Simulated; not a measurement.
# NaVCl3, r2SCAN: a self-consistent calculation at fixed positions

Program: an electronic-structure code (development build), plane waves with its own PAW datasets. The cell is a known structure type with other elements put in, then strained and with its atoms displaced. It was generated, and needn't be a real material.

## Input

Lengths are in Å, energies in eV and positions fractional. Keys for the starting density, mixing and convergence are left out.

```yaml
crystal:
  lattice:
    - [4.804828, 0.06373, 0.017219]
    - [0.06373, 4.50935, -0.097615]
    - [0.017219, -0.097615, 4.594921]
  atoms:
    - { symbol: Na, position: [0.017514, 0.033353, 0.981468] }
    - { symbol: V, position: [0.501993, 0.491495, 0.501054] }
    - { symbol: Cl, position: [0.995954, 0.463144, 0.502386] }
    - { symbol: Cl, position: [0.520828, 0.980906, 0.507271] }
    - { symbol: Cl, position: [0.518961, 0.497346, 0.996844] }
kpoints:
  mp_grid: { grid: [4, 4, 4], shift: [0.0, 0.5, 0.0] }
magnetization:
  spin_polarized: false
scf:
  occupations: { method: fermi_dirac }
  lower_state_search: "off"
hamiltonian:
  pseudopotentials: { kind: paw }
  xc: r2scan
basis:
  ecutwfc: 500
```

## Result

- Free energy: -7662.4948 eV per cell, -1532.4990 eV per atom (its zero depends on the PAW datasets)
- Energy extrapolated to zero smearing: -7662.4250 eV per cell
- Valence electrons: 43
- k-points at the start of the run: 32
- Spin: not polarised

Electrons near each atom are the smooth valence density's integral over a sphere (radii in Å: Na 1.40, V 1.40, Cl 1.28). The spheres may overlap, only waves up to 11 Å⁻¹ are summed, and the values aren't ionic charges.

| Atom | Electrons |
|---|---|
| Na 1 | 8.10 |
| V 2 | 12.54 |
| Cl 3 | 6.35 |
| Cl 4 | 6.43 |
| Cl 5 | 6.40 |

Long-wave Fourier components of the smooth valence density, as its integral over the cell times exp(-iG·r), in electrons:

| h k l | d, Å | Re | Im |
|---|---|---|---|
| 1 0 0 | 4.803 | -8.32 | 0.77 |
| 0 0 1 | 4.592 | -8.19 | 1.38 |
| 0 1 0 | 4.505 | -8.13 | -2.81 |
| 1 0 1 | 3.333 | 11.7 | -0.47 |
| 1 1 0 | 3.332 | 11.5 | -3.23 |
| 1 0 -1 | 3.305 | 11.6 | -1.54 |
| 0 1 -1 | 3.287 | 11.3 | -1.37 |
| 1 -1 0 | 3.241 | 11.8 | 1.38 |
| 0 1 1 | 3.149 | 11.4 | 0.14 |
| 1 1 -1 | 2.731 | 6.98 | -2.50 |
| 1 -1 1 | 2.695 | 7.19 | 0.07 |
| 1 1 1 | 2.664 | 7.17 | -1.22 |
| 1 -1 -1 | 2.604 | 6.96 | -1.19 |
| 2 0 0 | 2.402 | 19.8 | -2.52 |

This state isn't known to be the ground state.
